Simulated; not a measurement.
# Ba2Cr4O8, PBE +U: a self-consistent calculation at fixed positions

Program: an electronic-structure code (development build), plane waves with its own PAW datasets. The cell is a known structure type with other elements put in, at an estimated volume. It was generated, and needn't be a real material.

## Input

Lengths are in Å, energies in eV and positions fractional. Keys for the starting density, mixing and convergence are left out.

```yaml
crystal:
  lattice:
    - [2.54935814, 4.41561369, 0.0]
    - [-2.54935814, 4.41561369, 0.0]
    - [0.0, 0.0, 8.58597813]
  atoms:
    - { symbol: Ba, position: [0.0, 0.0, 0.25], spin: 0.0 }
    - { symbol: Ba, position: [0.0, 0.0, 0.75], spin: 0.0 }
    - { symbol: Cr, position: [0.3333, 0.3334, 0.051], spin: 3.0 }
    - { symbol: Cr, position: [0.6666, 0.6667, 0.551], spin: 3.0 }
    - { symbol: Cr, position: [0.3333, 0.3334, 0.449], spin: 3.0 }
    - { symbol: Cr, position: [0.6667, 0.6667, 0.949], spin: 3.0 }
    - { symbol: O, position: [0.3333, 0.3334, 0.25], spin: 0.0 }
    - { symbol: O, position: [0.6666, 0.6667, 0.75], spin: 0.0 }
    - { symbol: O, position: [0.343, 0.657, 0.0], spin: 0.0 }
    - { symbol: O, position: [0.343, 0.0, 0.5], spin: 0.0 }
    - { symbol: O, position: [0.0, 0.343, 0.0], spin: 0.0 }
    - { symbol: O, position: [0.657, 0.343, 0.5], spin: 0.0 }
    - { symbol: O, position: [0.657, 0.0, 0.0], spin: 0.0 }
    - { symbol: O, position: [0.0, 0.657, 0.5], spin: 0.0 }
kpoints:
  mp_grid: { grid: [4, 4, 2], shift: [0.0, 0.0, 0.0] }
magnetization:
  spin_polarized: true
scf:
  occupations: { method: fermi_dirac }
  lower_state_search: full
hamiltonian:
  pseudopotentials: { kind: paw }
  xc: pbe
  hubbard:
    projectors: all-electron-ortho-atomic
    sites: [{ species: Cr, l: d, u: 3.29, j: 0.7 }]
basis:
  ecutwfc: 420
```

## Result

- Free energy: -29945.8276 eV per cell, -2138.9877 eV per atom (its zero depends on the PAW datasets)
- Energy extrapolated to zero smearing: -29945.7494 eV per cell
- Valence electrons: 124
- k-points at the start of the run: 20
- Spin: collinear
- Total spin moment of the cell: about 0.0 μB

Electrons near each atom are the smooth valence density's integral over a sphere (radii in Å: Ba 1.40, Cr 1.40, O 0.95). The spheres may overlap, only waves up to 11 Å⁻¹ are summed, and the values aren't ionic charges. The spin moments are the program's own, from other spheres that don't overlap.

| Atom | Electrons | Spin moment, μB |
|---|---|---|
| Ba 1 | 7.40 | 0.00 |
| Ba 2 | 7.40 | 0.00 |
| Cr 3 | 15.91 | 1.87 |
| Cr 4 | 15.91 | -1.87 |
| Cr 5 | 15.91 | -1.87 |
| Cr 6 | 15.91 | 1.87 |
| O 7 | 5.91 | 0.00 |
| O 8 | 5.91 | 0.00 |
| O 9 | 5.89 | 0.00 |
| O 10 | 5.89 | 0.00 |
| O 11 | 5.89 | 0.00 |
| O 12 | 5.89 | 0.00 |
| O 13 | 5.89 | 0.00 |
| O 14 | 5.89 | 0.00 |

Long-wave Fourier components of the smooth valence density, as its integral over the cell times exp(-iG·r), in electrons:

| h k l | d, Å | Re | Im |
|---|---|---|---|
| 0 1 0 | 4.416 | -17.3 | 0.01 |
| 1 0 0 | 4.416 | -17.3 | -0.01 |
| 1 1 0 | 4.416 | -17.2 | 0.00 |
| 0 0 2 | 4.293 | 45.7 | 0.00 |
| 0 1 1 | 3.927 | -20.8 | 0.01 |
| 0 1 -1 | 3.927 | 20.8 | -0.01 |
| 1 0 1 | 3.927 | -20.7 | 0.00 |
| 1 0 -1 | 3.927 | 20.8 | 0.01 |
| 1 1 1 | 3.927 | 20.8 | 0.00 |
| 1 1 -1 | 3.927 | -20.8 | 0.01 |
| 0 1 2 | 3.078 | -18.7 | 0.00 |
| 0 1 -2 | 3.078 | -18.7 | 0.00 |
| 1 0 2 | 3.078 | -18.7 | 0.00 |
| 1 0 -2 | 3.078 | -18.7 | 0.00 |

This state isn't known to be the ground state.
